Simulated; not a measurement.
# IEuS2, LDA with spin-orbit coupling: a self-consistent calculation at fixed positions

Program: an electronic-structure code (development build), plane waves with its own PAW datasets. The cell is a known structure type with other elements put in, at an estimated volume. It was generated, and needn't be a real material.

## Input

Lengths are in Å, energies in eV and positions fractional. Keys for the starting density, mixing and convergence are left out.

```yaml
crystal:
  lattice:
    - [2.27171908, 3.93472947, 0.0]
    - [-2.27171908, 3.93472947, 0.0]
    - [0.0, -2.62315331, 7.12180754]
  atoms:
    - { symbol: I, position: [0.0, 0.0, 0.0] }
    - { symbol: Eu, position: [0.5, 0.5, 0.5], spin: 7, spin_axis: [0.5, 0.86603, 0.0] }
    - { symbol: S, position: [0.108, 0.108, 0.324] }
    - { symbol: S, position: [0.892, 0.892, 0.676] }
kpoints:
  mp_grid: { grid: [5, 5, 3], shift: [0.5, 0.5, 0.0] }
magnetization:
  noncollinear: true
  spin_orbit: true
scf:
  occupations: { method: gaussian, width: 0.0176 }
hamiltonian:
  pseudopotentials: { kind: paw_fr }
  xc: lda
basis:
  ecutwfc: 420
```

## Result

- Free energy: -17675.3946 eV per cell, -4418.8487 eV per atom (its zero depends on the PAW datasets)
- Energy extrapolated to zero smearing: -17675.3941 eV per cell
- Valence electrons: 46
- k-points at the start of the run: 38
- Spin: spinor wavefunctions
- Total spin moment of the cell: about (0.0, -0.5, -6.0) μB

Electrons near each atom are the smooth valence density's integral over a sphere (radii in Å: I 1.40, Eu 1.40, S 1.32). The spheres may overlap, only waves up to 11 Å⁻¹ are summed, and the values aren't ionic charges. The spin moments are the program's own, under a smooth weight round each atom that overlaps its neighbours', so an atom can show some of a neighbour's spin and they needn't add up to the total.

| Atom | Electrons | Spin moment (x, y, z), μB |
|---|---|---|
| I 1 | 15.27 | 0.00, 0.01, 0.07 |
| Eu 2 | 14.69 | -0.04, -0.53, -6.11 |
| S 3 | 5.45 | 0.00, 0.01, 0.12 |
| S 4 | 5.45 | 0.00, 0.01, 0.12 |

Long-wave Fourier components of the smooth valence density, as its integral over the cell times exp(-iG·r), in electrons:

| h k l | d, Å | Re | Im |
|---|---|---|---|
| 0 0 1 | 7.122 | -4.38 | 0.00 |
| 0 1 0 | 3.870 | 6.26 | 0.00 |
| 1 0 0 | 3.870 | 6.26 | 0.00 |
| 1 1 -1 | 3.870 | 6.26 | 0.00 |
| 0 1 -1 | 3.692 | 24.4 | 0.00 |
| 1 0 -1 | 3.692 | 24.4 | 0.00 |
| 1 1 0 | 3.692 | 24.4 | 0.00 |
| 0 0 2 | 3.561 | 18.8 | 0.00 |
| 0 1 1 | 3.168 | 15.4 | 0.00 |
| 1 0 1 | 3.168 | 15.4 | 0.00 |
| 1 1 -2 | 3.168 | 15.4 | 0.00 |
| 0 1 -2 | 2.894 | -4.49 | 0.00 |
| 1 0 -2 | 2.894 | -4.49 | 0.00 |
| 1 1 1 | 2.894 | -4.49 | 0.00 |

This state isn't known to be the ground state.
